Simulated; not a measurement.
# Sr2Hg2O8, r2SCAN: a self-consistent calculation at fixed positions

Program: an electronic-structure code (development build), plane waves with its own PAW datasets. The cell is disordered. It was generated, and needn't be a real material.

## Input

Lengths are in Å, energies in eV and positions fractional. Keys for the starting density, mixing and convergence are left out.

```yaml
crystal:
  lattice:
    - [6.140773, -0.468437, 0.743636]
    - [-0.117003, 5.900321, -0.023399]
    - [0.182063, 0.193866, 5.712376]
  atoms:
    - { symbol: Sr, position: [0.321755, 0.215819, 0.598463] }
    - { symbol: Sr, position: [0.869774, 0.340638, 0.286086] }
    - { symbol: Hg, position: [0.479518, 0.740927, 0.8046] }
    - { symbol: Hg, position: [0.255834, 0.764861, 0.280253] }
    - { symbol: O, position: [0.584386, 0.013554, 0.087011] }
    - { symbol: O, position: [0.011181, 0.823991, 0.663471] }
    - { symbol: O, position: [0.750171, 0.075842, 0.753236] }
    - { symbol: O, position: [0.980232, 0.013861, 0.942885] }
    - { symbol: O, position: [0.571261, 0.325636, 0.964572] }
    - { symbol: O, position: [0.28457, 0.423942, 0.035766] }
    - { symbol: O, position: [0.791314, 0.519199, 0.747298] }
    - { symbol: O, position: [0.769306, 0.84542, 0.479717] }
kpoints:
  mp_grid: { grid: [3, 3, 3], shift: [0.0, 0.0, 0.0] }
magnetization:
  spin_polarized: false
scf:
  occupations: { method: methfessel_paxton, width: 0.2407 }
  lower_state_search: "off"
hamiltonian:
  pseudopotentials: { kind: paw }
  xc: r2scan
basis:
  ecutwfc: 500
```

## Result

- Free energy: -39290.1066 eV per cell, -3274.1755 eV per atom (its zero depends on the PAW datasets)
- Energy extrapolated to zero smearing: -39290.1047 eV per cell
- Valence electrons: 108
- k-points at the start of the run: 14
- Spin: not polarised

Electrons near each atom are the smooth valence density's integral over a sphere (radii in Å: Sr 1.40, Hg 1.40, O 0.95). The spheres may overlap, only waves up to 11 Å⁻¹ are summed, and the values aren't ionic charges.

| Atom | Electrons |
|---|---|
| Sr 1 | 7.91 |
| Sr 2 | 7.90 |
| Hg 3 | 18.44 |
| Hg 4 | 18.49 |
| O 5 | 5.36 |
| O 6 | 5.25 |
| O 7 | 5.28 |
| O 8 | 5.28 |
| O 9 | 5.28 |
| O 10 | 5.44 |
| O 11 | 5.33 |
| O 12 | 5.30 |

Long-wave Fourier components of the smooth valence density, as its integral over the cell times exp(-iG·r), in electrons:

| h k l | d, Å | Re | Im |
|---|---|---|---|
| 1 0 0 | 6.103 | -13.8 | -4.42 |
| 0 1 0 | 5.869 | 6.84 | 20.2 |
| 0 0 1 | 5.649 | 7.34 | 10.5 |
| 1 0 1 | 4.502 | -27.2 | -10.1 |
| 1 -1 0 | 4.462 | -10.9 | 11.3 |
| 0 1 1 | 4.163 | -4.54 | -3.64 |
| 1 1 0 | 4.031 | 16.1 | -2.81 |
| 0 1 -1 | 3.983 | -0.28 | -8.06 |
| 1 0 -1 | 3.863 | 3.57 | 10.6 |
| 1 -1 1 | 3.642 | -5.01 | 31.8 |
| 1 1 1 | 3.506 | 12.5 | -7.02 |
| 1 -1 -1 | 3.376 | 2.56 | -12.1 |
| 1 1 -1 | 3.095 | 2.78 | 7.61 |
| 2 0 0 | 3.051 | -6.92 | 11.0 |

This state isn't known to be the ground state.
